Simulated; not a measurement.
# Nb4H8, PBE: a self-consistent calculation at fixed positions

Program: an electronic-structure code (development build), plane waves with its own PAW datasets. The cell is strained, with displaced atoms. It was generated, and needn't be a real material.

## Input

Lengths are in Å, energies in eV and positions fractional. Keys for the starting density, mixing and convergence are left out.

```yaml
crystal:
  lattice:
    - [-2.367567, 4.626083, 2.214735]
    - [2.422424, -2.325135, 4.508514]
    - [2.286516, 2.255858, 0.033316]
  atoms:
    - { symbol: Nb, position: [0.999016, 0.988262, 0.004192] }
    - { symbol: Nb, position: [0.007447, 0.498093, 0.492012] }
    - { symbol: Nb, position: [0.507567, 0.758506, 0.745894] }
    - { symbol: Nb, position: [0.499024, 0.242438, 0.261758] }
    - { symbol: H, position: [0.123445, 0.186906, 0.459784] }
    - { symbol: H, position: [0.125693, 0.693607, 0.926846] }
    - { symbol: H, position: [0.625813, 0.942503, 0.18604] }
    - { symbol: H, position: [0.62771, 0.437209, 0.697273] }
    - { symbol: H, position: [0.36224, 0.556199, 0.314456] }
    - { symbol: H, position: [0.37177, 0.072146, 0.829381] }
    - { symbol: H, position: [0.863652, 0.307111, 0.075447] }
    - { symbol: H, position: [0.887702, 0.818318, 0.536705] }
kpoints:
  mp_grid: { grid: [4, 4, 6], shift: [0.5, 0.0, 0.0] }
magnetization:
  spin_polarized: false
scf:
  occupations: { method: fermi_dirac }
  lower_state_search: "off"
hamiltonian:
  pseudopotentials: { kind: paw }
  xc: pbe
basis:
  ecutwfc: 420
```

## Result

- Free energy: -18338.8521 eV per cell, -1528.2377 eV per atom (its zero depends on the PAW datasets)
- Energy extrapolated to zero smearing: -18338.7877 eV per cell
- Valence electrons: 60
- k-points at the start of the run: 48
- Spin: not polarised

Electrons near each atom are the smooth valence density's integral over a sphere (radii in Å: Nb 1.40, H 0.66). The spheres may overlap, only waves up to 11 Å⁻¹ are summed, and the values aren't ionic charges.

| Atom | Electrons |
|---|---|
| Nb 1 | 11.55 |
| Nb 2 | 11.49 |
| Nb 3 | 11.46 |
| Nb 4 | 11.52 |
| H 5 | 0.75 |
| H 6 | 0.75 |
| H 7 | 0.77 |
| H 8 | 0.74 |
| H 9 | 0.75 |
| H 10 | 0.76 |
| H 11 | 0.74 |
| H 12 | 0.77 |

Long-wave Fourier components of the smooth valence density, as its integral over the cell times exp(-iG·r), in electrons:

| h k l | d, Å | Re | Im |
|---|---|---|---|
| 0 1 0 | 5.481 | 1.12 | 0.54 |
| 1 0 0 | 5.288 | 0.09 | -0.05 |
| 1 -1 0 | 4.311 | -0.47 | -0.19 |
| 1 1 0 | 3.445 | -1.10 | 1.11 |
| 1 0 1 | 3.074 | 0.27 | -0.13 |
| 0 0 1 | 3.071 | -0.69 | -0.57 |
| 0 1 1 | 2.785 | 0.10 | 0.94 |
| 0 2 0 | 2.741 | -0.02 | 1.12 |
| 1 -1 1 | 2.729 | 0.00 | -0.16 |
| 1 -2 0 | 2.688 | 23.6 | -1.45 |
| 2 0 0 | 2.644 | 22.9 | -0.98 |
| 1 1 1 | 2.636 | 23.1 | -0.15 |
| 2 -1 0 | 2.618 | 0.11 | 0.11 |
| 0 1 -1 | 2.585 | 22.2 | 0.58 |

This state isn't known to be the ground state.
